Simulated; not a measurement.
# Sb4Os2, PBE: a self-consistent calculation at fixed positions

Program: an electronic-structure code (development build), plane waves with its own PAW datasets. The cell matches entry 1538912 of the Crystallography Open Database, at 1.043 times its volume per atom.

## Input

Lengths are in Å, energies in eV and positions fractional. Keys for the starting density, mixing and convergence are left out.

```yaml
crystal:
  lattice:
    - [5.995766, 0.0, 0.0]
    - [0.0, 6.747266, 0.0]
    - [0.0, 0.0, 3.241284]
  atoms:
    - { symbol: Sb, position: [0.18, 0.36, 0.0] }
    - { symbol: Sb, position: [0.82, 0.64, 0.0] }
    - { symbol: Sb, position: [0.68, 0.14, 0.5] }
    - { symbol: Sb, position: [0.32, 0.86, 0.5] }
    - { symbol: Os, position: [0.0, 0.0, 0.0] }
    - { symbol: Os, position: [0.5, 0.5, 0.5] }
kpoints:
  mp_grid: { grid: [3, 3, 6], shift: [0.0, 0.5, 0.0] }
magnetization:
  spin_polarized: false
scf:
  occupations: { method: fermi_dirac }
  lower_state_search: "off"
hamiltonian:
  pseudopotentials: { kind: paw }
  xc: pbe
basis:
  ecutwfc: 420
```

## Result

- Free energy: -48706.9785 eV per cell, -8117.8298 eV per atom (its zero depends on the PAW datasets)
- Energy extrapolated to zero smearing: -48706.9723 eV per cell
- Valence electrons: 92
- k-points at the start of the run: 16
- Spin: not polarised

Electrons near each atom are the smooth valence density's integral over a sphere (radii in Å: Sb 1.40, Os 1.40). The spheres may overlap, only waves up to 11 Å⁻¹ are summed, and the values aren't ionic charges.

| Atom | Electrons |
|---|---|
| Sb 1 | 13.25 |
| Sb 2 | 13.25 |
| Sb 3 | 13.25 |
| Sb 4 | 13.25 |
| Os 5 | 14.93 |
| Os 6 | 14.93 |

Long-wave Fourier components of the smooth valence density, as its integral over the cell times exp(-iG·r), in electrons:

| h k l | d, Å | Re | Im |
|---|---|---|---|
| 1 1 0 | 4.482 | 12.1 | 0.00 |
| 1 -1 0 | 4.482 | 12.1 | 0.00 |
| 0 2 0 | 3.374 | 13.0 | 0.00 |
| 2 0 0 | 2.998 | -4.43 | 0.00 |
| 1 2 0 | 2.940 | 30.8 | 0.00 |
| 1 -2 0 | 2.940 | -30.8 | 0.00 |
| 0 1 1 | 2.922 | -4.37 | 0.00 |
| 0 1 -1 | 2.922 | -4.37 | 0.00 |
| 1 0 1 | 2.851 | 31.9 | 0.00 |
| 1 0 -1 | 2.851 | 31.9 | 0.00 |
| 2 1 0 | 2.740 | -19.5 | 0.00 |
| 2 -1 0 | 2.740 | 19.5 | 0.00 |
| 1 1 1 | 2.626 | -21.9 | 0.00 |
| 1 1 -1 | 2.626 | -21.9 | 0.00 |

This state isn't known to be the ground state.
